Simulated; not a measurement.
# HgY, r2SCAN: a self-consistent calculation at fixed positions

Program: an electronic-structure code (development build), plane waves with its own PAW datasets. The cell matches entry 1523310 of the Crystallography Open Database, at 0.999 times its volume per atom.

## Input

Lengths are in Å, energies in eV and positions fractional. Keys for the starting density, mixing and convergence are left out.

```yaml
crystal:
  lattice:
    - [3.680996, 0.0, 0.0]
    - [0.0, 3.680996, 0.0]
    - [0.0, 0.0, 3.680996]
  atoms:
    - { symbol: Hg, position: [0.0, 0.0, 0.0] }
    - { symbol: "Y", position: [0.5, 0.5, 0.5] }
kpoints:
  mp_grid: { grid: [5, 5, 5], shift: [0.5, 0.5, 0.5] }
magnetization:
  spin_polarized: false
scf:
  occupations: { method: fermi_dirac }
  lower_state_search: "off"
hamiltonian:
  pseudopotentials: { kind: paw }
  xc: r2scan
basis:
  ecutwfc: 500
```

## Result

- Free energy: -17688.7945 eV per cell, -8844.3973 eV per atom (its zero depends on the PAW datasets)
- Energy extrapolated to zero smearing: -17688.7727 eV per cell
- Valence electrons: 31
- k-points at the start of the run: 10
- Spin: not polarised

Electrons near each atom are the smooth valence density's integral over a sphere (radii in Å: Hg 1.40, Y 1.40). The spheres may overlap, only waves up to 11 Å⁻¹ are summed, and the values aren't ionic charges.

| Atom | Electrons |
|---|---|
| Hg 1 | 18.74 |
| Y 2 | 8.77 |

Long-wave Fourier components of the smooth valence density, as its integral over the cell times exp(-iG·r), in electrons:

| h k l | d, Å | Re | Im |
|---|---|---|---|
| 0 0 1 | 3.681 | 8.16 | 0.00 |
| 0 1 0 | 3.681 | 8.16 | 0.00 |
| 1 0 0 | 3.681 | 8.16 | 0.00 |
| 0 1 1 | 2.603 | 15.2 | 0.00 |
| 0 1 -1 | 2.603 | 15.2 | 0.00 |
| 1 0 1 | 2.603 | 15.2 | 0.00 |
| 1 0 -1 | 2.603 | 15.2 | 0.00 |
| 1 1 0 | 2.603 | 15.2 | 0.00 |
| 1 -1 0 | 2.603 | 15.2 | 0.00 |
| 1 1 1 | 2.125 | 5.11 | 0.00 |
| 1 1 -1 | 2.125 | 5.11 | 0.00 |
| 1 -1 1 | 2.125 | 5.11 | 0.00 |
| 1 -1 -1 | 2.125 | 5.11 | 0.00 |
| 0 0 2 | 1.841 | 9.04 | 0.00 |

This state isn't known to be the ground state.
